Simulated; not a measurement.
# Fe2Ge2Pr, PBE: a self-consistent calculation at fixed positions

Program: an electronic-structure code (development build), plane waves with its own PAW datasets. The cell is strained, with displaced atoms. It was generated, and needn't be a real material.

## Input

Lengths are in Å, energies in eV and positions fractional. Keys for the starting density, mixing and convergence are left out.

```yaml
crystal:
  lattice:
    - [-0.007581, 4.169967, 0.006225]
    - [4.153633, -0.007581, 0.011123]
    - [2.058709, 2.07318, -5.348261]
  atoms:
    - { symbol: Fe, position: [0.721958, 0.270179, 0.481701] }
    - { symbol: Fe, position: [0.298028, 0.751345, 0.484353] }
    - { symbol: Ge, position: [0.361084, 0.363323, 0.252609] }
    - { symbol: Ge, position: [0.672369, 0.644877, 0.735548] }
    - { symbol: Pr, position: [0.046461, 0.022398, 0.969744] }
kpoints:
  mp_grid: { grid: [5, 5, 4], shift: [0.5, 0.0, 0.0] }
magnetization:
  spin_polarized: false
scf:
  occupations: { method: fermi_dirac }
  lower_state_search: "off"
hamiltonian:
  pseudopotentials: { kind: paw }
  xc: pbe
basis:
  ecutwfc: 420
```

## Result

- Free energy: -24486.6484 eV per cell, -4897.3297 eV per atom (its zero depends on the PAW datasets)
- Energy extrapolated to zero smearing: -24486.3679 eV per cell
- Valence electrons: 73
- k-points at the start of the run: 51
- Spin: not polarised

Electrons near each atom are the smooth valence density's integral over a sphere (radii in Å: Fe 1.40, Ge 1.40, Pr 1.40). The spheres may overlap, only waves up to 11 Å⁻¹ are summed, and the values aren't ionic charges.

| Atom | Electrons |
|---|---|
| Fe 1 | 15.72 |
| Fe 2 | 15.72 |
| Ge 3 | 13.20 |
| Ge 4 | 13.13 |
| Pr 5 | 10.36 |

Long-wave Fourier components of the smooth valence density, as the integral over the cell of the density times exp(-iG·r), in electrons:

| h k l | d, Å | Re | Im |
|---|---|---|---|
| 0 0 1 | 5.357 | -20.3 | -1.27 |
| 1 0 0 | 3.890 | -11.1 | -0.53 |
| 1 0 1 | 3.882 | -3.61 | 0.69 |
| 0 1 0 | 3.880 | -7.97 | -0.60 |
| 0 1 1 | 3.866 | -7.37 | 0.24 |
| 1 -1 0 | 2.948 | 2.67 | -2.46 |
| 1 1 1 | 2.937 | 1.47 | -2.53 |
| 1 0 -1 | 2.716 | 24.6 | -5.26 |
| 0 1 -1 | 2.715 | 20.6 | -2.72 |
| 1 0 2 | 2.708 | 11.0 | -0.77 |
| 0 1 2 | 2.701 | 16.6 | 1.61 |
| 0 0 2 | 2.678 | 7.05 | 4.89 |
| 1 -1 1 | 2.585 | 24.7 | 2.35 |
| 1 1 0 | 2.582 | 19.2 | -3.80 |

This state isn't known to be the ground state. Spin polarisation was switched off, and a magnetic state may lie much lower.
